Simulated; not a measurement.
# FeSnZn2Se4, PBE: a self-consistent calculation at fixed positions

Program: an electronic-structure code (development build), plane waves with its own PAW datasets. The cell is a known structure type with other elements put in, then strained and with its atoms displaced. It was generated, and needn't be a real material.

## Input

Lengths are in Å, energies in eV and positions fractional. Keys for the starting density, mixing and convergence are left out.

```yaml
crystal:
  lattice:
    - [0.051464, 5.735511, -0.017588]
    - [5.791115, 0.051464, 0.031699]
    - [2.890157, 2.910762, -5.629409]
  atoms:
    - { symbol: Fe, position: [0.005275, 0.045919, 0.938022] }
    - { symbol: Sn, position: [0.521974, 0.557767, 0.001316] }
    - { symbol: Zn, position: [0.321368, 0.764162, 0.460663] }
    - { symbol: Zn, position: [0.769272, 0.262688, 0.487343] }
    - { symbol: Se, position: [0.36287, 0.345604, 0.778843] }
    - { symbol: Se, position: [0.595135, 0.114181, 0.294689] }
    - { symbol: Se, position: [0.865402, 0.873168, 0.78682] }
    - { symbol: Se, position: [0.096938, 0.623224, 0.259423] }
kpoints:
  mp_grid: { grid: [4, 4, 3], shift: [0.5, 0.0, 0.0] }
magnetization:
  spin_polarized: false
scf:
  occupations: { method: fermi_dirac }
  lower_state_search: "off"
hamiltonian:
  pseudopotentials: { kind: paw }
  xc: pbe
basis:
  ecutwfc: 420
```

## Result

- Free energy: -39017.4683 eV per cell, -4877.1835 eV per atom (its zero depends on the PAW datasets)
- Energy extrapolated to zero smearing: -39017.3142 eV per cell
- Valence electrons: 118
- k-points at the start of the run: 24
- Spin: not polarised

Electrons near each atom are the smooth valence density's integral over a sphere (radii in Å: Fe 1.40, Sn 1.40, Zn 1.40, Se 1.40). The spheres may overlap, only waves up to 11 Å⁻¹ are summed, and the values aren't ionic charges.

| Atom | Electrons |
|---|---|
| Fe 1 | 15.83 |
| Sn 2 | 12.56 |
| Zn 3 | 11.38 |
| Zn 4 | 11.38 |
| Se 5 | 15.13 |
| Se 6 | 15.24 |
| Se 7 | 15.59 |
| Se 8 | 15.14 |

Long-wave Fourier components of the smooth valence density, as its integral over the cell times exp(-iG·r), in electrons:

| h k l | d, Å | Re | Im |
|---|---|---|---|
| 0 0 1 | 5.636 | 5.12 | 2.00 |
| 0 1 0 | 5.174 | 5.55 | -1.04 |
| 0 1 1 | 5.127 | 6.26 | 9.32 |
| 1 0 1 | 5.124 | 6.63 | 4.87 |
| 1 0 0 | 5.098 | -0.13 | 1.71 |
| 1 1 1 | 4.112 | 3.29 | 2.28 |
| 1 -1 0 | 4.038 | 4.05 | 4.94 |
| 1 1 0 | 3.327 | 26.5 | 31.1 |
| 1 1 2 | 3.316 | 27.8 | -44.5 |
| 1 -1 1 | 3.302 | 41.8 | 53.8 |
| 1 -1 -1 | 3.264 | 47.2 | -49.9 |
| 0 1 -1 | 3.168 | -3.43 | -3.56 |
| 1 0 2 | 3.152 | -4.12 | 7.68 |
| 0 1 2 | 3.136 | 2.19 | 12.7 |

This state isn't known to be the ground state.
